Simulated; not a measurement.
# I6, PBE: a self-consistent calculation at fixed positions

Program: an electronic-structure code (development build), plane waves with its own PAW datasets. The cell is a known structure type with other elements put in, then strained and with its atoms displaced. It was generated, and needn't be a real material.

## Input

Lengths are in Å, energies in eV and positions fractional. Keys for the starting density, mixing and convergence are left out.

```yaml
crystal:
  lattice:
    - [7.388225, -0.053571, -0.016746]
    - [-3.740506, 6.386548, -0.095384]
    - [-0.012917, -0.092413, 5.455186]
  atoms:
    - { symbol: I, position: [0.346186, 0.667187, 0.022015] }
    - { symbol: I, position: [0.695999, 0.326743, 0.018844] }
    - { symbol: I, position: [0.962081, 0.996117, 0.013964] }
    - { symbol: I, position: [0.497381, 0.002648, 0.563239] }
    - { symbol: I, position: [0.495274, 0.481726, 0.4369] }
    - { symbol: I, position: [0.023728, 0.498069, 0.499596] }
kpoints:
  mp_grid: { grid: [3, 3, 4], shift: [0.5, 0.5, 0.0] }
magnetization:
  spin_polarized: false
scf:
  occupations: { method: cold, width: 0.0557 }
  lower_state_search: "off"
hamiltonian:
  pseudopotentials: { kind: paw }
  xc: pbe
basis:
  ecutwfc: 420
```

## Result

- Free energy: -45074.9143 eV per cell, -7512.4857 eV per atom (its zero depends on the PAW datasets)
- Energy extrapolated to zero smearing: -45074.9152 eV per cell
- Valence electrons: 102
- k-points at the start of the run: 19
- Spin: not polarised

Electrons near each atom are the smooth valence density's integral over a sphere (radii in Å: I 1.40). The spheres may overlap, only waves up to 11 Å⁻¹ are summed, and the values aren't ionic charges.

| Atom | Electrons |
|---|---|
| I 1 | 14.87 |
| I 2 | 14.87 |
| I 3 | 14.95 |
| I 4 | 14.91 |
| I 5 | 14.91 |
| I 6 | 14.92 |

Long-wave Fourier components of the smooth valence density, as its integral over the cell times exp(-iG·r), in electrons:

| h k l | d, Å | Re | Im |
|---|---|---|---|
| 1 -1 0 | 6.428 | -16.4 | 6.34 |
| 0 1 0 | 6.357 | -13.9 | -2.02 |
| 1 0 0 | 6.347 | -13.6 | 2.43 |
| 0 0 1 | 5.453 | 1.91 | -4.88 |
| 0 1 -1 | 4.209 | 13.5 | -8.46 |
| 1 -1 1 | 4.184 | 11.4 | -4.86 |
| 1 0 -1 | 4.180 | 11.6 | 6.56 |
| 1 -1 -1 | 4.133 | 10.4 | 13.1 |
| 1 0 1 | 4.094 | 11.8 | 7.21 |
| 0 1 1 | 4.072 | 12.6 | 11.7 |
| 1 -2 0 | 3.699 | 22.8 | -1.99 |
| 2 -1 0 | 3.694 | 21.7 | 3.49 |
| 1 1 0 | 3.653 | 22.6 | 3.69 |
| 2 -2 0 | 3.214 | 33.5 | 2.32 |

This state isn't known to be the ground state.
